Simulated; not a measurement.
# CrMnLi2S4, r2SCAN +U: a self-consistent calculation at fixed positions

Program: an electronic-structure code (development build), plane waves with its own PAW datasets. The cell is a known structure type with other elements put in, at an estimated volume. It was generated, and needn't be a real material.

## Input

Lengths are in Å, energies in eV and positions fractional. Keys for the starting density, mixing and convergence are left out.

```yaml
crystal:
  lattice:
    - [4.21707959, 4.28023071, 0.0]
    - [4.21707959, -4.28023071, 0.0]
    - [4.2235306, 0.0, -4.24867316]
  atoms:
    - { symbol: Cr, position: [0.0054, 0.9946, 0.5], spin: 3.0 }
    - { symbol: Mn, position: [0.25505, 0.74495, 0.0], spin: -4.5 }
    - { symbol: Li, position: [0.7966, 0.2034, 0.0] }
    - { symbol: Li, position: [0.5373, 0.4627, 0.5] }
    - { symbol: S, position: [0.6156, 0.8502, 0.9741] }
    - { symbol: S, position: [0.1498, 0.3844, 0.0259] }
    - { symbol: S, position: [0.3335, 0.0803, 0.5618] }
    - { symbol: S, position: [0.9197, 0.6665, 0.4382] }
kpoints:
  mp_grid: { grid: [4, 4, 4], shift: [0.0, 0.0, 0.0] }
magnetization:
  spin_polarized: true
scf:
  occupations: { method: fermi_dirac }
hamiltonian:
  pseudopotentials: { kind: paw }
  xc: r2scan
  hubbard:
    projectors: all-electron-ortho-atomic
    sites:
      - { species: Cr, l: d, u_eff: 4.43 }
      - { species: Mn, l: d, u_eff: 6.68 }
basis:
  ecutwfc: 500
```

## Result

- Free energy: -11322.6140 eV per cell, -1415.3268 eV per atom (its zero depends on the PAW datasets)
- Energy extrapolated to zero smearing: -11322.5788 eV per cell
- Valence electrons: 59
- k-points at the start of the run: 24
- Spin: collinear
- Total spin moment of the cell: about -7.0 μB

Electrons near each atom are the smooth valence density's integral over a sphere (radii in Å: Cr 1.40, Mn 1.40, Li 1.40, S 1.32). The spheres may overlap, only waves up to 11 Å⁻¹ are summed, and the values aren't ionic charges. The spin moments are the program's own, from other spheres that don't overlap.

| Atom | Electrons | Spin moment, μB |
|---|---|---|
| Cr 1 | 13.44 | -3.18 |
| Mn 2 | 14.92 | -3.89 |
| Li 3 | 2.55 | -0.01 |
| Li 4 | 2.79 | 0.00 |
| S 5 | 5.52 | 0.22 |
| S 6 | 5.52 | 0.22 |
| S 7 | 5.52 | 0.21 |
| S 8 | 5.52 | 0.21 |

Long-wave Fourier components of the smooth valence density, as its integral over the cell times exp(-iG·r), in electrons:

| h k l | d, Å | Re | Im |
|---|---|---|---|
| 0 1 1 | 4.908 | -10.2 | 13.0 |
| 1 0 1 | 4.908 | -10.2 | -13.0 |
| 0 1 0 | 4.903 | 10.6 | 12.7 |
| 1 0 0 | 4.903 | 10.6 | -12.7 |
| 1 -1 0 | 4.280 | -0.20 | 0.18 |
| 0 0 1 | 4.249 | 1.48 | 0.00 |
| 1 1 1 | 4.217 | 1.46 | 0.00 |
| 1 -1 1 | 3.015 | -22.2 | 13.4 |
| 1 -1 -1 | 3.015 | -22.2 | 13.4 |
| 0 2 1 | 3.004 | -23.3 | 7.14 |
| 2 0 1 | 3.004 | -23.3 | -7.14 |
| 1 1 2 | 2.995 | 13.5 | 0.00 |
| 1 1 0 | 2.991 | 13.4 | 0.00 |
| 1 -2 -1 | 2.576 | -7.18 | 6.75 |

This state isn't known to be the ground state.
